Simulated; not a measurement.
# YS2Rb, HSE06: a self-consistent calculation at fixed positions

Program: an electronic-structure code (development build), plane waves with its own PAW datasets. The cell is a known structure type with other elements put in, at an estimated volume. It was generated, and needn't be a real material.

## Input

Lengths are in Å, energies in eV and positions fractional. Keys for the starting density, mixing and convergence are left out.

```yaml
crystal:
  lattice:
    - [2.029088, 3.51448, 0.0]
    - [-2.029088, 3.51448, 0.0]
    - [0.0, -2.342987, 7.624902]
  atoms:
    - { symbol: "Y", position: [0.5, 0.5, 0.5] }
    - { symbol: S, position: [0.2312, 0.2312, 0.6936] }
    - { symbol: S, position: [0.7688, 0.7688, 0.3064] }
    - { symbol: Rb, position: [0.0, 0.0, 0.0] }
kpoints:
  mp_grid: { grid: [3, 3, 1], shift: [0, 0, 0] }
magnetization:
  spin_polarized: false
scf:
  occupations: { method: fermi_dirac, width: 0.0279 }
hamiltonian:
  pseudopotentials: { kind: paw }
  xc: hse06
basis:
  ecutwfc: 420
```

## Result

The hybrid ran on the mesh above. Its free energy and density were then corrected to a 5×5×3 mesh, by adding the change that a PBE run showed between the two meshes.

- Free energy: -8934.1945 eV per cell, -2233.5486 eV per atom (its zero depends on the PAW datasets)
- Valence electrons: 32
- k-points at the start of the run: 4
- Spin: not polarised

Electrons near each atom are the smooth valence density's integral over a sphere (radii in Å: Y 1.40, S 1.32, Rb 1.40). The spheres may overlap, only waves up to 11 Å⁻¹ are summed, and the values aren't ionic charges.

| Atom | Electrons |
|---|---|
| Y 1 | 8.75 |
| S 2 | 5.41 |
| S 3 | 5.41 |
| Rb 4 | 7.49 |

Long-wave Fourier components of the smooth valence density, as its integral over the cell times exp(-iG·r), in electrons:

| h k l | d, Å | Re | Im |
|---|---|---|---|
| 0 0 1 | 7.625 | -5.50 | 0.00 |
| 0 0 2 | 3.812 | 6.14 | 0.00 |
| 0 1 0 | 3.474 | -0.24 | 0.00 |
| 1 1 -1 | 3.474 | -0.24 | 0.00 |
| 1 0 0 | 3.474 | -0.24 | 0.00 |
| 0 1 -1 | 3.360 | 4.32 | 0.00 |
| 1 1 0 | 3.360 | 4.32 | 0.00 |
| 1 0 -1 | 3.360 | 4.32 | 0.00 |
| 0 1 1 | 2.994 | 14.2 | 0.00 |
| 1 1 -2 | 2.994 | 14.2 | 0.00 |
| 1 0 1 | 2.994 | 14.2 | 0.00 |
| 0 1 -2 | 2.787 | 1.60 | 0.00 |
| 1 1 1 | 2.787 | 1.60 | 0.00 |
| 1 0 -2 | 2.787 | 1.60 | 0.00 |

This state isn't known to be the ground state.
